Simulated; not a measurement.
# As2Na6, PBE: a self-consistent calculation at fixed positions

Program: an electronic-structure code (development build), plane waves with its own PAW datasets. The cell is a known structure type with other elements put in, at an estimated volume. It was generated, and needn't be a real material.

## Input

Lengths are in Å, energies in eV and positions fractional. Keys for the starting density, mixing and convergence are left out.

```yaml
crystal:
  lattice:
    - [2.525582, 4.374433, 0.0]
    - [-2.525582, 4.374433, 0.0]
    - [0.0, 0.0, 8.964662]
  atoms:
    - { symbol: As, position: [0.3333, 0.3334, 0.25] }
    - { symbol: As, position: [0.6666, 0.6667, 0.75] }
    - { symbol: Na, position: [0.0, 0.0, 0.25] }
    - { symbol: Na, position: [0.0, 0.0, 0.75] }
    - { symbol: Na, position: [0.3333, 0.3334, 0.583] }
    - { symbol: Na, position: [0.6666, 0.6667, 0.083] }
    - { symbol: Na, position: [0.3333, 0.3334, 0.917] }
    - { symbol: Na, position: [0.6667, 0.6667, 0.417] }
kpoints:
  mp_grid: { grid: [4, 4, 2], shift: [0.0, 0.0, 0.5] }
magnetization:
  spin_polarized: false
scf:
  occupations: { method: gaussian, width: 0.0542 }
  lower_state_search: "off"
hamiltonian:
  pseudopotentials: { kind: paw }
  xc: pbe
basis:
  ecutwfc: 420
```

## Result

- Free energy: -18634.1159 eV per cell, -2329.2645 eV per atom (its zero depends on the PAW datasets)
- Energy extrapolated to zero smearing: -18634.1159 eV per cell
- Valence electrons: 84
- k-points at the start of the run: 16
- Spin: not polarised

Electrons near each atom are the smooth valence density's integral over a sphere (radii in Å: As 1.40, Na 1.40). The spheres may overlap, only waves up to 11 Å⁻¹ are summed, and the values aren't ionic charges.

| Atom | Electrons |
|---|---|
| As 1 | 13.97 |
| As 2 | 13.97 |
| Na 3 | 8.33 |
| Na 4 | 8.33 |
| Na 5 | 8.28 |
| Na 6 | 8.28 |
| Na 7 | 8.28 |
| Na 8 | 8.28 |

Long-wave Fourier components of the smooth valence density, as its integral over the cell times exp(-iG·r), in electrons:

| h k l | d, Å | Re | Im |
|---|---|---|---|
| 0 0 2 | 4.482 | -25.1 | 0.00 |
| 0 1 0 | 4.374 | -12.5 | 0.01 |
| 1 0 0 | 4.374 | -12.5 | -0.01 |
| 1 1 0 | 4.374 | -12.5 | 0.00 |
| 0 1 1 | 3.931 | -7.92 | 0.00 |
| 0 1 -1 | 3.931 | 7.92 | 0.00 |
| 1 0 1 | 3.931 | -7.92 | -0.01 |
| 1 0 -1 | 3.931 | 7.91 | 0.00 |
| 1 1 1 | 3.931 | 7.92 | 0.00 |
| 1 1 -1 | 3.931 | -7.92 | 0.00 |
| 0 1 2 | 3.131 | -10.1 | 0.00 |
| 0 1 -2 | 3.131 | -10.1 | 0.00 |
| 1 0 2 | 3.131 | -10.1 | 0.01 |
| 1 0 -2 | 3.131 | -10.1 | 0.00 |

This state isn't known to be the ground state.
